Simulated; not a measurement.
# GaBaGeH, r2SCAN +U: a self-consistent calculation at fixed positions

Program: an electronic-structure code (development build), plane waves with its own PAW datasets. The cell is strained, with displaced atoms. It was generated, and needn't be a real material.

## Input

Lengths are in Å, energies in eV and positions fractional. Keys for the starting density, mixing and convergence are left out.

```yaml
crystal:
  lattice:
    - [2.244802, 3.884691, -0.037734]
    - [-2.254333, 3.890193, -0.095391]
    - [0.069422, -0.092543, 5.377007]
  atoms:
    - { symbol: Ga, position: [0.664382, 0.658716, 0.563129] }
    - { symbol: Ba, position: [0.999205, 0.998156, 0.007201] }
    - { symbol: Ge, position: [0.33428, 0.345086, 0.443875] }
    - { symbol: H, position: [0.683866, 0.656929, 0.891187] }
kpoints:
  mp_grid: { grid: [5, 5, 4], shift: [0.5, 0.5, 0.0] }
magnetization:
  spin_polarized: false
scf:
  occupations: { method: gaussian, width: 0.1206 }
  lower_state_search: "off"
hamiltonian:
  pseudopotentials: { kind: paw }
  xc: r2scan
  hubbard:
    projectors: all-electron-ortho-atomic
    sites: [{ species: Ga, l: d, u_eff: 9.39 }]
basis:
  ecutwfc: 500
```

## Result

- Free energy: -14075.8265 eV per cell, -3518.9566 eV per atom (its zero depends on the PAW datasets)
- Energy extrapolated to zero smearing: -14075.8265 eV per cell
- Valence electrons: 38
- k-points at the start of the run: 51
- Spin: not polarised

Electrons near each atom are the smooth valence density's integral over a sphere (radii in Å: Ga 1.40, Ba 1.40, Ge 1.40, H 0.66). The spheres may overlap, only waves up to 11 Å⁻¹ are summed, and the values aren't ionic charges.

| Atom | Electrons |
|---|---|
| Ga 1 | 12.01 |
| Ba 2 | 7.31 |
| Ge 3 | 12.88 |
| H 4 | 0.68 |

Eigenvalues of the Hubbard occupation matrices (for one spin):

- Ga 1 3d: 1.00 1.00 1.00 1.00 1.00

Long-wave Fourier components of the smooth valence density, as its integral over the cell times exp(-iG·r), in electrons:

| h k l | d, Å | Re | Im |
|---|---|---|---|
| 0 0 1 | 5.373 | -14.6 | 0.40 |
| 0 1 0 | 3.896 | -7.30 | 0.19 |
| 1 0 0 | 3.890 | -6.25 | 0.01 |
| 1 1 0 | 3.886 | -4.84 | 0.23 |
| 0 1 -1 | 3.215 | 19.9 | 1.51 |
| 1 1 -1 | 3.201 | 4.54 | -0.67 |
| 1 0 1 | 3.159 | 6.07 | 0.81 |
| 1 0 -1 | 3.143 | 19.1 | 1.68 |
| 1 1 1 | 3.099 | 17.7 | -1.67 |
| 0 1 1 | 3.097 | 6.83 | 0.59 |
| 0 0 2 | 2.687 | 15.6 | 0.18 |
| 0 1 -2 | 2.254 | -13.0 | 0.09 |
| 1 -1 0 | 2.249 | 17.7 | 0.16 |
| 1 2 0 | 2.247 | 17.5 | -0.30 |

This state isn't known to be the ground state.
